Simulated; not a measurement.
# Tm2Te6, PBE: a self-consistent calculation at fixed positions

Program: an electronic-structure code (development build), plane waves with its own PAW datasets. The cell is a known structure type with other elements put in, then strained and with its atoms displaced. It was generated, and needn't be a real material.

## Input

Lengths are in Å, energies in eV and positions fractional. Keys for the starting density, mixing and convergence are left out.

```yaml
crystal:
  lattice:
    - [4.15008, 0.02402, -0.032363]
    - [2.004071, -12.132813, 0.111479]
    - [0.032374, 0.043222, -4.184543]
  atoms:
    - { symbol: Tm, position: [0.27061, 0.339263, 0.241267] }
    - { symbol: Tm, position: [0.726763, 0.661526, 0.801014] }
    - { symbol: Te, position: [0.223876, 0.612538, 0.201177] }
    - { symbol: Te, position: [0.743074, 0.403934, 0.781303] }
    - { symbol: Te, position: [0.976001, 0.148858, 0.196111] }
    - { symbol: Te, position: [0.096922, 0.849969, 0.784119] }
    - { symbol: Te, position: [0.443071, 0.158722, 0.710326] }
    - { symbol: Te, position: [0.582002, 0.863561, 0.260519] }
kpoints:
  mp_grid: { grid: [5, 2, 4], shift: [0.5, 0.0, 0.0] }
magnetization:
  spin_polarized: false
scf:
  occupations: { method: fermi_dirac }
  lower_state_search: "off"
hamiltonian:
  pseudopotentials: { kind: paw }
  xc: pbe
basis:
  ecutwfc: 420
```

## Result

- Free energy: -67706.4605 eV per cell, -8463.3076 eV per atom (its zero depends on the PAW datasets)
- Energy extrapolated to zero smearing: -67706.1034 eV per cell
- Valence electrons: 142
- k-points at the start of the run: 22
- Spin: not polarised

Electrons near each atom are the smooth valence density's integral over a sphere (radii in Å: Tm 1.40, Te 1.40). The spheres may overlap, only waves up to 11 Å⁻¹ are summed, and the values aren't ionic charges.

| Atom | Electrons |
|---|---|
| Tm 1 | 21.01 |
| Tm 2 | 21.06 |
| Te 3 | 14.29 |
| Te 4 | 14.25 |
| Te 5 | 14.17 |
| Te 6 | 14.17 |
| Te 7 | 14.18 |
| Te 8 | 14.13 |

Long-wave Fourier components of the smooth valence density, as its integral over the cell times exp(-iG·r), in electrons:

| h k l | d, Å | Re | Im |
|---|---|---|---|
| 0 1 0 | 12.142 | -11.5 | 0.09 |
| 0 2 0 | 6.071 | -26.8 | 0.35 |
| 0 0 1 | 4.184 | 15.5 | -0.52 |
| 1 0 0 | 4.098 | -3.54 | -3.14 |
| 1 1 0 | 4.082 | -16.0 | -0.85 |
| 0 3 0 | 4.047 | 2.15 | 2.62 |
| 0 1 -1 | 3.981 | 9.63 | 7.45 |
| 0 1 1 | 3.930 | -22.4 | 4.00 |
| 1 -1 0 | 3.710 | 18.5 | -3.13 |
| 1 2 0 | 3.676 | 10.6 | 0.50 |
| 0 2 -1 | 3.479 | -12.6 | -4.19 |
| 0 2 1 | 3.412 | 8.36 | -5.27 |
| 1 -2 0 | 3.173 | -7.21 | 7.38 |
| 1 3 0 | 3.137 | 9.45 | -1.61 |

This state isn't known to be the ground state.
